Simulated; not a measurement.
# Cs2NbCl6, PBE: a self-consistent calculation at fixed positions

Program: an electronic-structure code (development build), plane waves with its own PAW datasets. The cell is a known structure type with other elements put in, then strained and with its atoms displaced. It was generated, and needn't be a real material.

## Input

Lengths are in Å, energies in eV and positions fractional. Keys for the starting density, mixing and convergence are left out.

```yaml
crystal:
  lattice:
    - [0.061669, 5.125423, 5.18179]
    - [5.13669, 0.074965, 5.168494]
    - [5.103212, 5.078649, 0.108443]
  atoms:
    - { symbol: Cs, position: [0.220085, 0.240626, 0.257494] }
    - { symbol: Cs, position: [0.740426, 0.752618, 0.775999] }
    - { symbol: Nb, position: [0.028443, 0.981103, 0.022168] }
    - { symbol: Cl, position: [0.244938, 0.748782, 0.251494] }
    - { symbol: Cl, position: [0.246961, 0.763551, 0.775375] }
    - { symbol: Cl, position: [0.815753, 0.211031, 0.768215] }
    - { symbol: Cl, position: [0.792728, 0.234526, 0.221696] }
    - { symbol: Cl, position: [0.21444, 0.25059, 0.781156] }
    - { symbol: Cl, position: [0.755243, 0.767094, 0.245675] }
kpoints:
  mp_grid: { grid: [3, 3, 3], shift: [0.0, 0.5, 0.0] }
magnetization:
  spin_polarized: false
scf:
  occupations: { method: fermi_dirac }
  lower_state_search: "off"
hamiltonian:
  pseudopotentials: { kind: paw }
  xc: pbe
basis:
  ecutwfc: 420
```

## Result

- Free energy: -22385.1358 eV per cell, -2487.2373 eV per atom (its zero depends on the PAW datasets)
- Energy extrapolated to zero smearing: -22385.0178 eV per cell
- Valence electrons: 73
- k-points at the start of the run: 14
- Spin: not polarised

Electrons near each atom are the smooth valence density's integral over a sphere (radii in Å: Cs 1.40, Nb 1.40, Cl 1.28). The spheres may overlap, only waves up to 11 Å⁻¹ are summed, and the values aren't ionic charges.

| Atom | Electrons |
|---|---|
| Cs 1 | 6.70 |
| Cs 2 | 6.69 |
| Nb 3 | 11.56 |
| Cl 4 | 6.32 |
| Cl 5 | 6.28 |
| Cl 6 | 6.30 |
| Cl 7 | 6.31 |
| Cl 8 | 6.29 |
| Cl 9 | 6.23 |

Long-wave Fourier components of the smooth valence density, as its integral over the cell times exp(-iG·r), in electrons:

| h k l | d, Å | Re | Im |
|---|---|---|---|
| 1 1 1 | 5.973 | 12.3 | -2.47 |
| 1 0 0 | 5.878 | 16.9 | -2.25 |
| 0 1 0 | 5.857 | 14.0 | 1.36 |
| 0 0 1 | 5.806 | 15.0 | -1.61 |
| 1 1 0 | 5.119 | 9.41 | -4.79 |
| 0 1 1 | 5.088 | 9.58 | -0.22 |
| 1 0 1 | 5.063 | 9.60 | -1.82 |
| 2 1 1 | 3.644 | 7.53 | -1.57 |
| 1 2 1 | 3.643 | 7.55 | 1.61 |
| 1 1 2 | 3.599 | 7.33 | -1.84 |
| 1 -1 0 | 3.580 | 8.04 | 3.47 |
| 1 0 -1 | 3.576 | 7.75 | 0.01 |
| 0 1 -1 | 3.558 | 7.27 | 1.16 |
| 2 2 1 | 3.120 | 8.85 | -1.98 |

This state isn't known to be the ground state.
